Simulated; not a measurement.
# Cs2Ho2Zn2Se6, PBE: a self-consistent calculation at fixed positions

Program: an electronic-structure code (development build), plane waves with its own PAW datasets. The cell is a known structure type with other elements put in, then strained and with its atoms displaced. It was generated, and needn't be a real material.

## Input

Lengths are in Å, energies in eV and positions fractional. Keys for the starting density, mixing and convergence are left out.

```yaml
crystal:
  lattice:
    - [4.29054, 0.050679, -0.08408]
    - [2.051313, -7.816214, -0.167032]
    - [0.223411, -0.17914, -11.443811]
  atoms:
    - { symbol: Cs, position: [0.705409, 0.51838, 0.742074] }
    - { symbol: Cs, position: [0.352757, 0.441027, 0.262372] }
    - { symbol: Ho, position: [0.984926, 0.024867, 0.987419] }
    - { symbol: Ho, position: [0.925135, 0.036771, 0.520476] }
    - { symbol: Zn, position: [0.439753, 0.091177, 0.753206] }
    - { symbol: Zn, position: [0.508308, 0.936365, 0.277208] }
    - { symbol: Se, position: [0.363095, 0.268262, 0.944494] }
    - { symbol: Se, position: [0.617374, 0.760203, 0.418016] }
    - { symbol: Se, position: [0.621625, 0.777396, 0.057922] }
    - { symbol: Se, position: [0.392858, 0.210518, 0.560227] }
    - { symbol: Se, position: [0.065599, 0.847528, 0.785499] }
    - { symbol: Se, position: [0.897582, 0.107419, 0.258084] }
kpoints:
  mp_grid: { grid: [4, 3, 2], shift: [0.0, 0.0, 0.0] }
magnetization:
  spin_polarized: false
scf:
  occupations: { method: fermi_dirac }
  lower_state_search: "off"
hamiltonian:
  pseudopotentials: { kind: paw }
  xc: pbe
basis:
  ecutwfc: 420
```

## Result

- Free energy: -73440.7462 eV per cell, -6120.0622 eV per atom (its zero depends on the PAW datasets)
- Energy extrapolated to zero smearing: -73440.0088 eV per cell
- Valence electrons: 180
- k-points at the start of the run: 14
- Spin: not polarised

Electrons near each atom are the smooth valence density's integral over a sphere (radii in Å: Cs 1.40, Ho 1.40, Zn 1.40, Se 1.40). The spheres may overlap, only waves up to 11 Å⁻¹ are summed, and the values aren't ionic charges.

| Atom | Electrons |
|---|---|
| Cs 1 | 6.69 |
| Cs 2 | 6.71 |
| Ho 3 | 18.85 |
| Ho 4 | 19.00 |
| Zn 5 | 11.10 |
| Zn 6 | 11.53 |
| Se 7 | 14.99 |
| Se 8 | 15.17 |
| Se 9 | 14.87 |
| Se 10 | 15.29 |
| Se 11 | 14.96 |
| Se 12 | 15.10 |

Long-wave Fourier components of the smooth valence density, as its integral over the cell times exp(-iG·r), in electrons:

| h k l | d, Å | Re | Im |
|---|---|---|---|
| 0 0 1 | 11.433 | 1.19 | 1.80 |
| 0 1 0 | 7.837 | 69.2 | -7.59 |
| 0 1 1 | 6.564 | 6.94 | 2.83 |
| 0 1 -1 | 6.369 | -11.8 | 5.20 |
| 0 0 2 | 5.716 | 14.4 | 12.4 |
| 0 1 2 | 4.691 | 3.33 | -5.71 |
| 0 1 -2 | 4.549 | 19.6 | -9.66 |
| 1 0 0 | 4.162 | -7.87 | 8.97 |
| 1 1 0 | 4.109 | 0.45 | 8.27 |
| 1 0 1 | 3.949 | 27.6 | -0.54 |
| 1 1 1 | 3.926 | -13.2 | 1.06 |
| 0 2 0 | 3.918 | -2.04 | -9.39 |
| 1 0 -1 | 3.873 | -14.4 | -15.6 |
| 1 1 -1 | 3.811 | 19.4 | -1.96 |

This state isn't known to be the ground state.
